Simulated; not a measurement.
# TbBi2ClO4, r2SCAN: a self-consistent calculation at fixed positions

Program: an electronic-structure code (development build), plane waves with its own PAW datasets. The cell is disordered. It was generated, and needn't be a real material.

## Input

Lengths are in Å, energies in eV and positions fractional. Keys for the starting density, mixing and convergence are left out.

```yaml
crystal:
  lattice:
    - [5.662824, 1.64856, 0.522868]
    - [0.349131, 5.301906, 0.837202]
    - [0.432196, -0.652333, 4.962198]
  atoms:
    - { symbol: Tb, position: [0.616107, 0.835926, 0.520785] }
    - { symbol: Bi, position: [0.236152, 0.84601, 0.082407] }
    - { symbol: Bi, position: [0.166786, 0.389149, 0.418715] }
    - { symbol: Cl, position: [0.364716, 0.328667, 0.889203] }
    - { symbol: O, position: [0.866988, 0.181277, 0.326739] }
    - { symbol: O, position: [0.569512, 0.397665, 0.193597] }
    - { symbol: O, position: [0.059166, 0.822211, 0.669374] }
    - { symbol: O, position: [0.837598, 0.65876, 0.990694] }
kpoints:
  mp_grid: { grid: [4, 4, 4], shift: [0.5, 0.5, 0.5] }
magnetization:
  spin_polarized: false
scf:
  occupations: { method: fermi_dirac }
  lower_state_search: standard
hamiltonian:
  pseudopotentials: { kind: paw }
  xc: r2scan
basis:
  ecutwfc: 500
```

## Result

- Free energy: -38122.7780 eV per cell, -4765.3473 eV per atom (its zero depends on the PAW datasets)
- Energy extrapolated to zero smearing: -38122.6522 eV per cell
- Valence electrons: 80
- k-points at the start of the run: 32
- Spin: not polarised

Electrons near each atom are the smooth valence density's integral over a sphere (radii in Å: Tb 1.40, Bi 1.40, Cl 1.28, O 0.95). The spheres may overlap, only waves up to 11 Å⁻¹ are summed, and the values aren't ionic charges.

| Atom | Electrons |
|---|---|
| Tb 1 | 16.58 |
| Bi 2 | 12.63 |
| Bi 3 | 12.70 |
| Cl 4 | 6.31 |
| O 5 | 5.40 |
| O 6 | 5.40 |
| O 7 | 5.43 |
| O 8 | 5.36 |

Long-wave Fourier components of the smooth valence density, as its integral over the cell times exp(-iG·r), in electrons:

| h k l | d, Å | Re | Im |
|---|---|---|---|
| 1 0 0 | 5.498 | -1.55 | -6.64 |
| 0 1 0 | 5.037 | 0.37 | 11.7 |
| 0 0 1 | 4.978 | -8.68 | -10.5 |
| 1 1 0 | 4.600 | -7.79 | 1.93 |
| 1 0 1 | 3.957 | 0.00 | -8.90 |
| 0 1 -1 | 3.571 | 5.26 | -3.19 |
| 1 1 1 | 3.549 | 12.2 | -8.52 |
| 0 1 1 | 3.512 | -12.3 | 4.86 |
| 1 0 -1 | 3.471 | 2.43 | -7.31 |
| 1 1 -1 | 3.230 | 22.5 | 6.93 |
| 1 -1 0 | 3.199 | 3.63 | 5.34 |
| 2 1 0 | 2.872 | 10.3 | -4.16 |
| 1 -1 1 | 2.804 | 1.50 | -21.9 |
| 2 0 0 | 2.749 | -6.44 | -13.1 |

This state isn't known to be the ground state.
